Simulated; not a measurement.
# Cs3Se2O7H, PBE: a self-consistent calculation at fixed positions

Program: an electronic-structure code (development build), plane waves with its own PAW datasets. The cell is a crystal's, with a point defect. It was generated, and needn't be a real material.

## Input

Lengths are in Å, energies in eV and positions fractional. Keys for the starting density, mixing and convergence are left out.

```yaml
crystal:
  lattice:
    - [5.34263, 3.093584, 0.053302]
    - [5.427506, -3.238405, 0.053807]
    - [3.113588, -0.042282, -7.829968]
  atoms:
    - { symbol: Cs, position: [0.994984, 0.019117, 0.987633] }
    - { symbol: Cs, position: [0.207972, 0.210478, 0.386131] }
    - { symbol: Cs, position: [0.79126, 0.813612, 0.600023] }
    - { symbol: Se, position: [0.426298, 0.438287, 0.77527] }
    - { symbol: Se, position: [0.560824, 0.594845, 0.234849] }
    - { symbol: O, position: [0.704997, 0.294391, 0.295916] }
    - { symbol: O, position: [0.740155, 0.270222, 0.693729] }
    - { symbol: O, position: [0.3191, 0.708772, 0.698284] }
    - { symbol: O, position: [0.415701, 0.366625, 0.987058] }
    - { symbol: O, position: [0.607993, 0.623836, 0.011656] }
    - { symbol: O, position: [0.278695, 0.269281, 0.743709] }
    - { symbol: O, position: [0.711351, 0.697369, 0.254236] }
    - { symbol: H, position: [0.486998, 0.535274, 0.00193] }
kpoints:
  mp_grid: { grid: [4, 4, 3], shift: [0.5, 0.0, 0.0] }
magnetization:
  spin_polarized: false
scf:
  occupations: { method: gaussian, width: 0.0157 }
hamiltonian:
  pseudopotentials: { kind: paw }
  xc: pbe
basis:
  ecutwfc: 420
```

## Result

- Free energy: -31934.7293 eV per cell, -2456.5176 eV per atom (its zero depends on the PAW datasets)
- Energy extrapolated to zero smearing: -31934.7293 eV per cell
- Valence electrons: 102
- k-points at the start of the run: 24
- Spin: not polarised

Electrons near each atom are the smooth valence density's integral over a sphere (radii in Å: Cs 1.40, Se 1.40, O 0.95, H 0.66). The spheres may overlap, only waves up to 11 Å⁻¹ are summed, and the values aren't ionic charges.

| Atom | Electrons |
|---|---|
| Cs 1 | 6.71 |
| Cs 2 | 6.69 |
| Cs 3 | 6.69 |
| Se 4 | 18.03 |
| Se 5 | 18.19 |
| O 6 | 5.80 |
| O 7 | 5.68 |
| O 8 | 5.98 |
| O 9 | 5.77 |
| O 10 | 5.79 |
| O 11 | 5.59 |
| O 12 | 6.17 |
| H 13 | 0.78 |

Long-wave Fourier components of the smooth valence density, as its integral over the cell times exp(-iG·r), in electrons:

| h k l | d, Å | Re | Im |
|---|---|---|---|
| 0 0 1 | 7.861 | 6.14 | 5.33 |
| 0 1 0 | 5.417 | -28.5 | -4.54 |
| 1 0 0 | 5.296 | -32.0 | 5.79 |
| 1 1 1 | 5.158 | -16.0 | 6.03 |
| 1 1 0 | 5.023 | 21.4 | -3.76 |
| 0 1 1 | 4.931 | 4.91 | 1.28 |
| 1 0 1 | 4.838 | 11.8 | -1.49 |
| 0 1 -1 | 4.103 | -19.0 | 0.73 |
| 1 0 -1 | 4.051 | -27.0 | -1.90 |
| 0 0 2 | 3.930 | -28.7 | -1.28 |
| 1 1 2 | 3.838 | -14.0 | 1.51 |
| 1 1 -1 | 3.674 | 34.3 | -5.89 |
| 0 1 2 | 3.523 | 34.3 | 0.87 |
| 1 0 2 | 3.489 | 29.0 | -2.11 |

This state isn't known to be the ground state.
